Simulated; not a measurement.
# Sn2Ni2Co2, PBE: a self-consistent calculation at fixed positions

Program: an electronic-structure code (development build), plane waves with its own PAW datasets. The cell matches entry 1524150 of the Crystallography Open Database, at 0.994 times its volume per atom.

## Input

Lengths are in Å, energies in eV and positions fractional. Keys for the starting density, mixing and convergence are left out.

```yaml
crystal:
  lattice:
    - [2.056016, 3.561119, 0.0]
    - [-2.056016, 3.561119, 0.0]
    - [0.0, 0.0, 5.197927]
  atoms:
    - { symbol: Sn, position: [0.3333, 0.3334, 0.25] }
    - { symbol: Sn, position: [0.6666, 0.6667, 0.75] }
    - { symbol: Ni, position: [0.3333, 0.3334, 0.75] }
    - { symbol: Ni, position: [0.6666, 0.6667, 0.25] }
    - { symbol: Co, position: [0.0, 0.0, 0.0] }
    - { symbol: Co, position: [0.0, 0.0, 0.5] }
kpoints:
  mp_grid: { grid: [5, 5, 4], shift: [0.0, 0.0, 0.5] }
magnetization:
  spin_polarized: false
scf:
  occupations: { method: fermi_dirac }
  lower_state_search: "off"
hamiltonian:
  pseudopotentials: { kind: paw }
  xc: pbe
basis:
  ecutwfc: 420
```

## Result

- Free energy: -33979.7823 eV per cell, -5663.2971 eV per atom (its zero depends on the PAW datasets)
- Energy extrapolated to zero smearing: -33979.6962 eV per cell
- Valence electrons: 98
- k-points at the start of the run: 18
- Spin: not polarised

Electrons near each atom are the smooth valence density's integral over a sphere (radii in Å: Sn 1.40, Ni 1.38, Co 1.39). The spheres may overlap, only waves up to 11 Å⁻¹ are summed, and the values aren't ionic charges.

| Atom | Electrons |
|---|---|
| Sn 1 | 12.74 |
| Sn 2 | 12.74 |
| Ni 3 | 18.13 |
| Ni 4 | 18.13 |
| Co 5 | 16.82 |
| Co 6 | 16.82 |

Long-wave Fourier components of the smooth valence density, as its integral over the cell times exp(-iG·r), in electrons:

| h k l | d, Å | Re | Im |
|---|---|---|---|
| 0 1 0 | 3.561 | 3.34 | 0.01 |
| 1 0 0 | 3.561 | 3.34 | -0.01 |
| 1 1 0 | 3.561 | 3.35 | 0.00 |
| 0 1 1 | 2.938 | 9.54 | 0.00 |
| 0 1 -1 | 2.938 | -9.54 | 0.00 |
| 1 0 1 | 2.938 | 9.54 | 0.00 |
| 1 0 -1 | 2.938 | -9.54 | 0.00 |
| 1 1 1 | 2.938 | -9.55 | 0.00 |
| 1 1 -1 | 2.938 | 9.55 | 0.00 |
| 0 0 2 | 2.599 | -16.3 | 0.00 |
| 0 1 2 | 2.099 | 36.4 | -0.01 |
| 0 1 -2 | 2.099 | 36.4 | -0.01 |
| 1 0 2 | 2.099 | 36.4 | 0.01 |
| 1 0 -2 | 2.099 | 36.4 | 0.01 |

This state isn't known to be the ground state.
